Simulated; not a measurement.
# Ag2Ga2Se4, a composed functional: a self-consistent calculation at fixed positions

Program: an electronic-structure code (development build), plane waves with its own PAW datasets. The cell is disordered. It was generated, and needn't be a real material.

## Input

Lengths are in Å, energies in eV and positions fractional. Keys for the starting density, mixing and convergence are left out.

```yaml
crystal:
  lattice:
    - [5.032437, 0.105805, -0.141075]
    - [-0.510269, 6.796585, 0.143674]
    - [-1.340367, -1.261541, 6.26007]
  atoms:
    - { symbol: Ag, position: [0.138763, 0.652646, 0.308965] }
    - { symbol: Ag, position: [0.194071, 0.170901, 0.216288] }
    - { symbol: Ga, position: [0.647831, 0.895465, 0.143298] }
    - { symbol: Ga, position: [0.134236, 0.340102, 0.663759] }
    - { symbol: Se, position: [0.179965, 0.925482, 0.780184] }
    - { symbol: Se, position: [0.625572, 0.261347, 0.965004] }
    - { symbol: Se, position: [0.778832, 0.617462, 0.811083] }
    - { symbol: Se, position: [0.618251, 0.969583, 0.581979] }
kpoints:
  mp_grid: { grid: [4, 3, 3], shift: [0.5, 0.0, 0.5] }
magnetization:
  spin_polarized: false
scf:
  occupations: { method: fermi_dirac }
  lower_state_search: "off"
hamiltonian:
  pseudopotentials: { kind: paw }
  xc: { exchange: r2scan, correlation: pbe }
basis:
  ecutwfc: 500
```

## Result

- Free energy: -44693.1308 eV per cell, -5586.6414 eV per atom (its zero depends on the PAW datasets)
- Energy extrapolated to zero smearing: -44693.0733 eV per cell
- Valence electrons: 128
- k-points at the start of the run: 18
- Spin: not polarised

Electrons near each atom are the smooth valence density's integral over a sphere (radii in Å: Ag 1.40, Ga 1.40, Se 1.40). The spheres may overlap, only waves up to 11 Å⁻¹ are summed, and the values aren't ionic charges.

| Atom | Electrons |
|---|---|
| Ag 1 | 17.75 |
| Ag 2 | 17.83 |
| Ga 3 | 11.57 |
| Ga 4 | 11.50 |
| Se 5 | 14.77 |
| Se 6 | 14.79 |
| Se 7 | 14.76 |
| Se 8 | 14.74 |

Long-wave Fourier components of the smooth valence density, as the integral over the cell of the density times exp(-iG·r), in electrons:

| h k l | d, Å | Re | Im |
|---|---|---|---|
| 0 1 0 | 6.702 | 16.9 | 0.80 |
| 0 0 1 | 6.242 | 8.28 | 6.06 |
| 0 1 -1 | 5.028 | 0.57 | -7.90 |
| 1 0 0 | 4.871 | 5.18 | -6.77 |
| 1 0 -1 | 4.407 | 9.79 | 17.2 |
| 0 1 1 | 4.214 | -1.76 | -10.9 |
| 1 -1 0 | 4.132 | -6.73 | -6.23 |
| 1 1 0 | 3.772 | -26.6 | 3.62 |
| 1 1 -1 | 3.747 | -3.20 | -9.09 |
| 1 -1 -1 | 3.621 | -7.41 | -24.2 |
| 1 0 1 | 3.447 | -24.1 | 11.1 |
| 0 2 0 | 3.351 | -6.54 | -2.63 |
| 1 -1 1 | 3.294 | 21.4 | -19.3 |
| 0 2 -1 | 3.195 | 8.63 | -17.4 |

This state isn't known to be the ground state.
